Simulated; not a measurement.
# NbCsO3, r2SCAN0: a self-consistent calculation at fixed positions

Program: an electronic-structure code (development build), plane waves with its own PAW datasets. The cell is a known structure type with other elements put in, then strained and with its atoms displaced. It was generated, and needn't be a real material.

## Input

Lengths are in Å, energies in eV and positions fractional. Keys for the starting density, mixing and convergence are left out.

```yaml
crystal:
  lattice:
    - [-2.848884, -0.054621, 2.848683]
    - [-0.029524, -3.974526, 0.046433]
    - [2.935567, -0.012264, 2.935017]
  atoms:
    - { symbol: Nb, position: [0.988741, 0.002668, 0.99924], spin: 1.0 }
    - { symbol: Cs, position: [0.508595, 0.487177, 0.528966], spin: 0.0 }
    - { symbol: O, position: [0.021173, 0.488892, 0.032155], spin: 0.0 }
    - { symbol: O, position: [0.039908, 0.005949, 0.524], spin: 0.0 }
    - { symbol: O, position: [0.549361, 0.000435, 0.032754], spin: 0.0 }
kpoints:
  mp_grid: { grid: [3, 3, 3], shift: [0, 0, 0] }
magnetization:
  spin_polarized: true
scf:
  occupations: { method: fermi_dirac }
hamiltonian:
  pseudopotentials: { kind: paw }
  xc: r2scan0
basis:
  ecutwfc: 500
```

## Result

The hybrid ran on the mesh above. Its free energy and density were then corrected to a 5×5×4 mesh, by adding the change that an r2SCAN run showed between the two meshes.

- Free energy: -11957.6149 eV per cell, -2391.5230 eV per atom (its zero depends on the PAW datasets)
- Valence electrons: 40
- k-points at the start of the run: 14
- Spin: collinear, with every site's spin moment under 0.01 μB

Electrons near each atom are the smooth valence density's integral over a sphere (radii in Å: Nb 1.40, Cs 1.40, O 0.95). The spheres may overlap, only waves up to 11 Å⁻¹ are summed, and the values aren't ionic charges.

| Atom | Electrons |
|---|---|
| Nb 1 | 11.99 |
| Cs 2 | 6.88 |
| O 3 | 5.83 |
| O 4 | 5.78 |
| O 5 | 5.88 |

Long-wave Fourier components of the smooth valence density, as its integral over the cell times exp(-iG·r), in electrons:

| h k l | d, Å | Re | Im |
|---|---|---|---|
| 0 0 1 | 4.151 | 8.76 | -0.36 |
| 1 0 0 | 4.028 | 8.91 | 0.52 |
| 0 1 0 | 3.973 | 8.79 | -1.11 |
| 1 0 -1 | 2.891 | 4.61 | 2.01 |
| 1 0 1 | 2.890 | 5.23 | 2.37 |
| 0 1 1 | 2.879 | 4.53 | 0.15 |
| 1 1 0 | 2.868 | 4.56 | 0.83 |
| 0 1 -1 | 2.862 | 4.48 | -0.28 |
| 1 -1 0 | 2.791 | 4.43 | 1.53 |
| 1 1 1 | 2.364 | -6.88 | 5.01 |
| 1 1 -1 | 2.355 | -7.73 | 0.34 |
| 1 -1 -1 | 2.321 | -7.67 | 0.97 |
| 1 -1 1 | 2.312 | -6.55 | 5.48 |
| 0 0 2 | 2.075 | 13.8 | -3.81 |

This state isn't known to be the ground state.
